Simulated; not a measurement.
# Pb2Pd4Pr4, r2SCAN: a self-consistent calculation at fixed positions

Program: an electronic-structure code (development build), plane waves with its own PAW datasets. The cell is strained, with displaced atoms. It was generated, and needn't be a real material.

## Input

Lengths are in Å, energies in eV and positions fractional. Keys for the starting density, mixing and convergence are left out.

```yaml
crystal:
  lattice:
    - [8.08353, -0.078139, 0.004613]
    - [-0.078139, 8.280305, 0.002416]
    - [0.002247, 0.001176, 3.85575]
  atoms:
    - { symbol: Pb, position: [0.003258, 0.013903, 0.985446] }
    - { symbol: Pb, position: [0.496268, 0.496334, 0.977929] }
    - { symbol: Pd, position: [0.365096, 0.880248, 0.01089] }
    - { symbol: Pd, position: [0.134566, 0.367695, 0.004362] }
    - { symbol: Pd, position: [0.611545, 0.115809, 0.96555] }
    - { symbol: Pd, position: [0.865539, 0.627038, 0.042143] }
    - { symbol: Pr, position: [0.178645, 0.664781, 0.514416] }
    - { symbol: Pr, position: [0.330718, 0.174023, 0.49529] }
    - { symbol: Pr, position: [0.818543, 0.315285, 0.512767] }
    - { symbol: Pr, position: [0.67153, 0.824214, 0.551] }
kpoints:
  mp_grid: { grid: [3, 2, 5], shift: [0.0, 0.5, 0.0] }
magnetization:
  spin_polarized: true
scf:
  occupations: { method: fermi_dirac }
hamiltonian:
  pseudopotentials: { kind: paw }
  xc: r2scan
basis:
  ecutwfc: 500
```

## Result

- Free energy: -79587.8718 eV per cell, -7958.7872 eV per atom (its zero depends on the PAW datasets)
- Energy extrapolated to zero smearing: -79587.6959 eV per cell
- Valence electrons: 152
- k-points at the start of the run: 15
- Spin: collinear
- Total spin moment of the cell: about 9.5 μB

Electrons near each atom are the smooth valence density's integral over a sphere (radii in Å: Pb 1.40, Pd 1.40, Pr 1.40). The spheres may overlap, only waves up to 11 Å⁻¹ are summed, and the values aren't ionic charges. The spin moments are the program's own, from other spheres that don't overlap.

| Atom | Electrons | Spin moment, μB |
|---|---|---|
| Pb 1 | 12.05 | -0.01 |
| Pb 2 | 12.07 | -0.01 |
| Pd 3 | 17.33 | -0.03 |
| Pd 4 | 17.30 | -0.03 |
| Pd 5 | 17.37 | -0.04 |
| Pd 6 | 17.27 | -0.04 |
| Pr 7 | 10.40 | 2.24 |
| Pr 8 | 10.44 | 2.18 |
| Pr 9 | 10.41 | 2.24 |
| Pr 10 | 10.42 | 2.22 |

Long-wave Fourier components of the smooth valence density, as its integral over the cell times exp(-iG·r), in electrons:

| h k l | d, Å | Re | Im |
|---|---|---|---|
| 0 1 0 | 8.279 | 1.73 | -2.07 |
| 1 0 0 | 8.082 | -2.90 | -2.18 |
| 1 -1 0 | 5.840 | -14.5 | -0.28 |
| 1 1 0 | 5.729 | -18.3 | -0.48 |
| 0 2 0 | 4.140 | 1.75 | -2.54 |
| 2 0 0 | 4.041 | -1.82 | 0.12 |
| 0 0 1 | 3.856 | 43.5 | 3.64 |
| 1 -2 0 | 3.713 | -20.5 | 0.24 |
| 2 -1 0 | 3.659 | 20.0 | 2.85 |
| 1 2 0 | 3.656 | 15.6 | -2.00 |
| 2 1 0 | 3.605 | -13.5 | -3.75 |
| 0 1 1 | 3.496 | 4.22 | 3.56 |
| 0 1 -1 | 3.494 | -1.06 | -4.48 |
| 1 0 1 | 3.482 | -2.85 | -6.96 |

This state isn't known to be the ground state. An open f shell has many self-consistent states, and a run often ends in a higher one.
